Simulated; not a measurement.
# H6Rb2Ir2, PBE: a self-consistent calculation at fixed positions

Program: an electronic-structure code (development build), plane waves with its own PAW datasets. The cell is a known structure type with other elements put in, at an estimated volume. It was generated, and needn't be a real material.

## Input

Lengths are in Å, energies in eV and positions fractional. Keys for the starting density, mixing and convergence are left out.

```yaml
crystal:
  lattice:
    - [5.284266, 0.0, 0.0]
    - [0.0, 6.154108, 0.0]
    - [-2.509334, 0.0, 7.736723]
  atoms:
    - { symbol: H, position: [0.907, 0.25, 0.6392] }
    - { symbol: H, position: [0.093, 0.75, 0.3608] }
    - { symbol: Rb, position: [0.1822, 0.75, 0.769] }
    - { symbol: Rb, position: [0.8178, 0.25, 0.231] }
    - { symbol: H, position: [0.6969, 0.4513, 0.8276] }
    - { symbol: H, position: [0.3031, 0.9513, 0.1724] }
    - { symbol: H, position: [0.3031, 0.5487, 0.1724] }
    - { symbol: H, position: [0.6969, 0.0487, 0.8276] }
    - { symbol: Ir, position: [0.761, 0.25, 0.7614] }
    - { symbol: Ir, position: [0.239, 0.75, 0.2386] }
kpoints:
  mp_grid: { grid: [4, 3, 3], shift: [0.0, 0.0, 0.0] }
magnetization:
  spin_polarized: false
scf:
  occupations: { method: fermi_dirac }
  lower_state_search: "off"
hamiltonian:
  pseudopotentials: { kind: paw }
  xc: pbe
basis:
  ecutwfc: 420
```

## Result

- Free energy: -30493.3241 eV per cell, -3049.3324 eV per atom (its zero depends on the PAW datasets)
- Energy extrapolated to zero smearing: -30493.2180 eV per cell
- Valence electrons: 58
- k-points at the start of the run: 14
- Spin: not polarised

Electrons near each atom are the smooth valence density's integral over a sphere (radii in Å: H 0.66, Rb 1.40, Ir 1.40). The spheres may overlap, only waves up to 11 Å⁻¹ are summed, and the values aren't ionic charges.

| Atom | Electrons |
|---|---|
| H 1 | 0.86 |
| H 2 | 0.86 |
| Rb 3 | 7.43 |
| Rb 4 | 7.43 |
| H 5 | 0.86 |
| H 6 | 0.86 |
| H 7 | 0.86 |
| H 8 | 0.86 |
| Ir 9 | 16.55 |
| Ir 10 | 16.55 |

Long-wave Fourier components of the smooth valence density, as its integral over the cell times exp(-iG·r), in electrons:

| h k l | d, Å | Re | Im |
|---|---|---|---|
| 0 0 1 | 7.737 | 4.66 | 0.00 |
| 1 0 0 | 5.027 | 7.61 | 0.00 |
| 1 0 -1 | 4.974 | 19.1 | 0.00 |
| 0 1 1 | 4.816 | 17.2 | 0.00 |
| 0 1 -1 | 4.816 | -17.2 | 0.00 |
| 1 1 0 | 3.893 | 36.0 | 0.00 |
| 1 -1 0 | 3.893 | -36.0 | 0.00 |
| 1 1 -1 | 3.868 | 4.74 | 0.00 |
| 1 -1 -1 | 3.868 | -4.74 | 0.00 |
| 0 0 2 | 3.868 | -36.5 | 0.00 |
| 1 0 1 | 3.723 | -17.4 | 0.00 |
| 1 0 -2 | 3.659 | -2.60 | 0.00 |
| 0 1 2 | 3.275 | 0.21 | 0.00 |
| 0 1 -2 | 3.275 | -0.21 | 0.00 |

This state isn't known to be the ground state.
